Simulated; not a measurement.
# Cl8Ag2Au2, r2SCAN: a self-consistent calculation at fixed positions

Program: an electronic-structure code (development build), plane waves with its own PAW datasets. The cell is strained, with displaced atoms. It was generated, and needn't be a real material.

## Input

Lengths are in Å, energies in eV and positions fractional. Keys for the starting density, mixing and convergence are left out.

```yaml
crystal:
  lattice:
    - [-0.044419, 4.04286, 0.007484]
    - [3.065809, -2.044678, 5.416767]
    - [10.223109, 1.901457, -5.526529]
  atoms:
    - { symbol: Cl, position: [0.310999, 0.13187, 0.156425] }
    - { symbol: Cl, position: [0.853986, 0.37493, 0.363553] }
    - { symbol: Cl, position: [0.697651, 0.878857, 0.866742] }
    - { symbol: Cl, position: [0.163902, 0.625747, 0.652348] }
    - { symbol: Cl, position: [0.224022, 0.330503, 0.910439] }
    - { symbol: Cl, position: [0.294941, 0.175488, 0.596204] }
    - { symbol: Cl, position: [0.792657, 0.693167, 0.08766] }
    - { symbol: Cl, position: [0.704128, 0.84237, 0.417913] }
    - { symbol: Ag, position: [0.746462, 0.262169, 0.743107] }
    - { symbol: Ag, position: [0.249602, 0.743214, 0.257278] }
    - { symbol: Au, position: [0.973984, 0.020734, 0.997338] }
    - { symbol: Au, position: [0.52419, 0.499643, 0.493582] }
kpoints:
  mp_grid: { grid: [5, 3, 2], shift: [0.0, 0.0, 0.0] }
magnetization:
  spin_polarized: false
scf:
  occupations: { method: gaussian, width: 0.1009 }
  lower_state_search: "off"
hamiltonian:
  pseudopotentials: { kind: paw }
  xc: r2scan
basis:
  ecutwfc: 500
```

## Result

- Free energy: -50208.2787 eV per cell, -4184.0232 eV per atom (its zero depends on the PAW datasets)
- Energy extrapolated to zero smearing: -50208.2787 eV per cell
- Valence electrons: 132
- k-points at the start of the run: 16
- Spin: not polarised

Electrons near each atom are the smooth valence density's integral over a sphere (radii in Å: Cl 1.28, Ag 1.40, Au 1.40). The spheres may overlap, only waves up to 11 Å⁻¹ are summed, and the values aren't ionic charges.

| Atom | Electrons |
|---|---|
| Cl 1 | 6.18 |
| Cl 2 | 6.31 |
| Cl 3 | 6.47 |
| Cl 4 | 6.17 |
| Cl 5 | 6.34 |
| Cl 6 | 6.23 |
| Cl 7 | 6.25 |
| Cl 8 | 6.23 |
| Ag 9 | 17.88 |
| Ag 10 | 17.84 |
| Au 11 | 18.31 |
| Au 12 | 17.99 |

Long-wave Fourier components of the smooth valence density, as its integral over the cell times exp(-iG·r), in electrons:

| h k l | d, Å | Re | Im |
|---|---|---|---|
| 0 0 1 | 11.639 | -1.61 | -0.05 |
| 0 1 0 | 6.216 | -1.24 | -2.37 |
| 0 0 2 | 5.820 | 3.77 | 2.15 |
| 0 1 1 | 5.521 | 64.1 | -1.71 |
| 0 1 -1 | 5.445 | 1.98 | -0.58 |
| 0 1 2 | 4.284 | -0.21 | -1.48 |
| 0 1 -2 | 4.213 | 4.35 | -0.03 |
| 0 0 3 | 3.880 | 4.12 | -0.54 |
| 1 -1 0 | 3.816 | 6.02 | 1.98 |
| 1 0 0 | 3.794 | 1.02 | 3.93 |
| 1 -1 1 | 3.785 | 4.15 | 5.66 |
| 1 0 1 | 3.776 | 5.14 | 0.64 |
| 1 -1 -1 | 3.485 | 13.7 | 6.00 |
| 1 0 -1 | 3.459 | 44.2 | 0.05 |

This state isn't known to be the ground state.
